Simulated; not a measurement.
# O12Sr4Cu2Te2, a composed functional: a self-consistent calculation at fixed positions

Program: an electronic-structure code (development build), plane waves with its own PAW datasets. The cell is a slab in vacuum. It was generated, and needn't be a real material.

## Input

Lengths are in Å, energies in eV and positions fractional. Keys for the starting density, mixing and convergence are left out.

```yaml
crystal:
  lattice:
    - [5.671373, 0.0, 0.0]
    - [2.808659, 4.755352, 0.0]
    - [0.0, 0.0, 16.780235]
  atoms:
    - { symbol: O, position: [0.929883, 0.975457, 0.239305] }
    - { symbol: O, position: [0.520378, 0.719768, 0.502071] }
    - { symbol: O, position: [0.633038, 0.195076, 0.103318] }
    - { symbol: O, position: [0.220362, 0.941202, 0.366081] }
    - { symbol: O, position: [0.56905, 0.729928, 0.081724] }
    - { symbol: O, position: [0.174824, 0.463116, 0.344919] }
    - { symbol: O, position: [0.867137, 0.506569, 0.215545] }
    - { symbol: O, position: [0.462168, 0.247117, 0.481421] }
    - { symbol: O, position: [0.358902, 0.060248, 0.235762] }
    - { symbol: O, position: [0.950491, 0.807341, 0.497721] }
    - { symbol: O, position: [0.141214, 0.641015, 0.087958] }
    - { symbol: O, position: [0.73964, 0.394769, 0.349011] }
    - { symbol: Sr, position: [0.406998, 0.526914, 0.227675] }
    - { symbol: Sr, position: [0.992896, 0.269984, 0.490695] }
    - { symbol: Sr, position: [0.11249, 0.157113, 0.095589] }
    - { symbol: Sr, position: [0.701608, 0.908227, 0.358472] }
    - { symbol: Cu, position: [0.751805, 0.848002, 0.158456] }
    - { symbol: Cu, position: [0.358635, 0.588233, 0.426893] }
    - { symbol: Te, position: [0.442072, 0.484794, 0.027901] }
    - { symbol: Te, position: [0.061591, 0.213846, 0.292712] }
kpoints:
  mp_grid: { grid: [4, 4, 1], shift: [0.5, 0.0, 0.0] }
magnetization:
  spin_polarized: false
scf:
  occupations: { method: fermi_dirac }
  lower_state_search: "off"
hamiltonian:
  pseudopotentials: { kind: paw }
  xc: { exchange: pbe, correlation: pbe }
basis:
  ecutwfc: 420
```

## Result

- Free energy: -48193.3833 eV per cell, -2409.6692 eV per atom (its zero depends on the PAW datasets)
- Energy extrapolated to zero smearing: -48193.2476 eV per cell
- Valence electrons: 182
- k-points at the start of the run: 8
- Spin: not polarised

Electrons near each atom are the smooth valence density's integral over a sphere (radii in Å: O 0.95, Sr 1.40, Cu 1.40, Te 1.40). The spheres may overlap, only waves up to 11 Å⁻¹ are summed, and the values aren't ionic charges.

| Atom | Electrons |
|---|---|
| O 1 | 5.73 |
| O 2 | 5.41 |
| O 3 | 5.76 |
| O 4 | 5.88 |
| O 5 | 5.65 |
| O 6 | 5.73 |
| O 7 | 5.79 |
| O 8 | 5.43 |
| O 9 | 5.90 |
| O 10 | 5.34 |
| O 11 | 5.80 |
| O 12 | 5.81 |
| Sr 13 | 8.10 |
| Sr 14 | 7.99 |
| Sr 15 | 8.05 |
| Sr 16 | 8.08 |
| Cu 17 | 19.12 |
| Cu 18 | 18.99 |
| Te 19 | 14.88 |
| Te 20 | 16.10 |

Long-wave Fourier components of the smooth valence density, as its integral over the cell times exp(-iG·r), in electrons:

| h k l | d, Å | Re | Im |
|---|---|---|---|
| 0 0 1 | 16.780 | -13.4 | -107 |
| 0 0 2 | 8.390 | 9.43 | -2.86 |
| 0 0 3 | 5.593 | -14.7 | -31.4 |
| 1 0 0 | 4.883 | -8.82 | -5.96 |
| 1 1 0 | 4.859 | 11.1 | 4.52 |
| 0 1 0 | 4.755 | -12.9 | 7.88 |
| 1 0 1 | 4.689 | -4.99 | 8.45 |
| 1 0 -1 | 4.689 | -8.43 | 18.1 |
| 1 1 1 | 4.667 | -7.69 | 12.0 |
| 1 1 -1 | 4.667 | -5.84 | 5.22 |
| 0 1 1 | 4.575 | 5.31 | -0.33 |
| 0 1 -1 | 4.575 | 1.22 | 4.10 |
| 1 0 2 | 4.220 | -2.08 | -11.4 |
| 1 0 -2 | 4.220 | -47.6 | -14.9 |

This state isn't known to be the ground state.
